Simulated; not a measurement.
# Ge2Te2Zr2, PBE: a self-consistent calculation at fixed positions

Program: an electronic-structure code (development build), plane waves with its own PAW datasets. The cell is a slab in vacuum. It was generated, and needn't be a real material.

## Input

Lengths are in Å, energies in eV and positions fractional. Keys for the starting density, mixing and convergence are left out.

```yaml
crystal:
  lattice:
    - [3.737122, 0.0, 0.0]
    - [0.1389, -8.436615, 0.0]
    - [0.0, 0.0, 18.98758306]
  atoms:
    - { symbol: Ge, position: [0.989622, 0.998264, 0.44766098] }
    - { symbol: Ge, position: [0.513703, 0.989851, 0.55233902] }
    - { symbol: Te, position: [0.002226, 0.619333, 0.5472557] }
    - { symbol: Te, position: [0.503699, 0.371791, 0.44914799] }
    - { symbol: Zr, position: [0.996875, 0.243009, 0.54844271] }
    - { symbol: Zr, position: [0.499067, 0.746403, 0.44881038] }
kpoints:
  mp_grid: { grid: [5, 2, 1], shift: [0.0, 0.5, 0.0] }
magnetization:
  spin_polarized: false
scf:
  occupations: { method: fermi_dirac, width: 0.1473 }
  lower_state_search: "off"
hamiltonian:
  pseudopotentials: { kind: paw }
  xc: pbe
efield:
  axis: 3
  dipole_correction: true
  amplitude: -0.229
basis:
  ecutwfc: 420
```

## Result

- Free energy: -30917.5231 eV per cell, -5152.9205 eV per atom (its zero depends on the PAW datasets)
- Energy extrapolated to zero smearing: -30917.3136 eV per cell
- Valence electrons: 84
- k-points at the start of the run: 5
- Spin: not polarised

Electrons near each atom are the smooth valence density's integral over a sphere (radii in Å: Ge 1.40, Te 1.40, Zr 1.40). The spheres may overlap, only waves up to 11 Å⁻¹ are summed, and the values aren't ionic charges.

| Atom | Electrons |
|---|---|
| Ge 1 | 12.87 |
| Ge 2 | 12.86 |
| Te 3 | 14.14 |
| Te 4 | 14.14 |
| Zr 5 | 9.97 |
| Zr 6 | 9.98 |

Long-wave Fourier components of the smooth valence density, as its integral over the cell times exp(-iG·r), in electrons:

| h k l | d, Å | Re | Im |
|---|---|---|---|
| 0 0 1 | 18.988 | -78.6 | -0.47 |
| 0 0 2 | 9.494 | 63.6 | 0.80 |
| 0 1 0 | 8.437 | 5.66 | 0.40 |
| 0 1 1 | 7.710 | -5.39 | -0.14 |
| 0 1 -1 | 7.710 | -5.06 | -0.64 |
| 0 0 3 | 6.329 | -42.7 | -0.85 |
| 0 1 2 | 6.306 | 4.39 | -0.05 |
| 0 1 -2 | 6.306 | 3.62 | 0.78 |
| 0 1 3 | 5.063 | -2.87 | 0.11 |
| 0 1 -3 | 5.063 | -1.56 | -0.75 |
| 0 0 4 | 4.747 | 20.2 | 0.60 |
| 0 2 0 | 4.218 | 7.11 | 0.65 |
| 0 1 4 | 4.137 | 1.09 | -0.05 |
| 0 1 -4 | 4.137 | -0.86 | 0.55 |

This state isn't known to be the ground state.
